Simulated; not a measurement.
# GdPd, a composed functional: a self-consistent calculation at fixed positions

Program: an electronic-structure code (development build), plane waves with its own PAW datasets. The cell is a known structure type with other elements put in, at an estimated volume. It was generated, and needn't be a real material.

## Input

Lengths are in Å, energies in eV and positions fractional. Keys for the starting density, mixing and convergence are left out.

```yaml
crystal:
  lattice:
    - [1.6342732, 2.83064176, 0.0]
    - [-1.6342732, 2.83064176, 0.0]
    - [0.0, 0.0, 4.8787837]
  atoms:
    - { symbol: Gd, position: [0.0, 0.0, 0.0] }
    - { symbol: Pd, position: [0.3333, 0.3334, 0.5] }
kpoints:
  mp_grid: { grid: [6, 6, 4], shift: [0.0, 0.0, 0.5] }
magnetization:
  spin_polarized: false
scf:
  occupations: { method: fermi_dirac, width: 0.0334 }
  lower_state_search: "off"
hamiltonian:
  pseudopotentials: { kind: paw }
  xc: { exchange: slater, correlation: lyp }
basis:
  ecutwfc: 420
```

## Result

- Free energy: -15828.4767 eV per cell, -7914.2384 eV per atom (its zero depends on the PAW datasets)
- Energy extrapolated to zero smearing: -15828.4086 eV per cell
- Valence electrons: 36
- k-points at the start of the run: 26
- Spin: not polarised

Electrons near each atom are the smooth valence density's integral over a sphere (radii in Å: Gd 1.40, Pd 1.40). The spheres may overlap, only waves up to 11 Å⁻¹ are summed, and the values aren't ionic charges.

| Atom | Electrons |
|---|---|
| Gd 1 | 15.96 |
| Pd 2 | 17.08 |

Long-wave Fourier components of the smooth valence density, as its integral over the cell times exp(-iG·r), in electrons:

| h k l | d, Å | Re | Im |
|---|---|---|---|
| 0 0 1 | 4.879 | -0.94 | 0.00 |
| 0 1 0 | 2.831 | 4.44 | -9.56 |
| 1 0 0 | 2.831 | 4.44 | -9.57 |
| 1 1 0 | 2.831 | 4.44 | 9.57 |
| 0 1 1 | 2.448 | 13.4 | 8.25 |
| 0 1 -1 | 2.448 | 13.4 | 8.25 |
| 1 0 1 | 2.448 | 13.4 | 8.26 |
| 1 0 -1 | 2.448 | 13.4 | 8.26 |
| 1 1 1 | 2.448 | 13.4 | -8.26 |
| 1 1 -1 | 2.448 | 13.4 | -8.26 |
| 0 0 2 | 2.439 | 18.1 | 0.00 |
| 0 1 2 | 1.848 | 2.55 | -5.61 |
| 0 1 -2 | 1.848 | 2.55 | -5.61 |
| 1 0 2 | 1.848 | 2.56 | -5.61 |

This state isn't known to be the ground state.
